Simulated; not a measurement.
# Ag4I4, r2SCAN: a self-consistent calculation at fixed positions

Program: an electronic-structure code (development build), plane waves with its own PAW datasets. The cell is a crystal's, with a point defect. It was generated, and needn't be a real material.

## Input

Lengths are in Å, energies in eV and positions fractional. Keys for the starting density, mixing and convergence are left out.

```yaml
crystal:
  lattice:
    - [8.658614, 4.343453, 0.000831]
    - [0.004951, 8.677004, 0.000961]
    - [0.000175, 0.00048, 4.334618]
  atoms:
    - { symbol: Ag, position: [0.003912, 0.999978, 0.061131] }
    - { symbol: Ag, position: [0.993686, 0.51862, 0.006046] }
    - { symbol: I, position: [0.511291, 0.256424, 0.968838] }
    - { symbol: Ag, position: [0.493298, 0.752493, 0.021865] }
    - { symbol: I, position: [0.261829, 0.122355, 0.523216] }
    - { symbol: I, position: [0.220322, 0.651392, 0.501224] }
    - { symbol: Ag, position: [0.750886, 0.384474, 0.48838] }
    - { symbol: I, position: [0.72556, 0.87075, 0.493203] }
kpoints:
  mp_grid: { grid: [2, 3, 4], shift: [0.5, 0.0, 0.0] }
magnetization:
  spin_polarized: false
scf:
  occupations: { method: fermi_dirac, width: 0.0678 }
  lower_state_search: "off"
hamiltonian:
  pseudopotentials: { kind: paw }
  xc: r2scan
basis:
  ecutwfc: 500
```

## Result

- Free energy: -60523.3641 eV per cell, -7565.4205 eV per atom (its zero depends on the PAW datasets)
- Energy extrapolated to zero smearing: -60523.3389 eV per cell
- Valence electrons: 144
- k-points at the start of the run: 12
- Spin: not polarised

Electrons near each atom are the smooth valence density's integral over a sphere (radii in Å: Ag 1.40, I 1.40). The spheres may overlap, only waves up to 11 Å⁻¹ are summed, and the values aren't ionic charges.

| Atom | Electrons |
|---|---|
| Ag 1 | 17.66 |
| Ag 2 | 17.66 |
| I 3 | 14.95 |
| Ag 4 | 17.65 |
| I 5 | 14.97 |
| I 6 | 14.99 |
| Ag 7 | 17.69 |
| I 8 | 14.96 |

Long-wave Fourier components of the smooth valence density, as its integral over the cell times exp(-iG·r), in electrons:

| h k l | d, Å | Re | Im |
|---|---|---|---|
| 1 0 0 | 8.656 | 1.50 | 2.74 |
| 1 1 0 | 7.761 | 0.23 | -4.67 |
| 0 1 0 | 7.754 | -0.56 | 5.60 |
| 2 1 0 | 4.808 | 5.54 | 3.71 |
| 1 -1 0 | 4.803 | -7.02 | -6.53 |
| 1 2 0 | 4.338 | 4.75 | -3.61 |
| 0 0 1 | 4.335 | 3.31 | -5.65 |
| 2 0 0 | 4.328 | 6.00 | -6.76 |
| 2 2 0 | 3.880 | 5.89 | -2.52 |
| 0 2 0 | 3.877 | -0.48 | 1.08 |
| 1 0 1 | 3.876 | 5.22 | -8.50 |
| 1 0 -1 | 3.876 | -0.94 | 4.37 |
| 1 1 1 | 3.785 | -2.20 | -4.73 |
| 1 1 -1 | 3.784 | 5.36 | 7.62 |

This state isn't known to be the ground state.
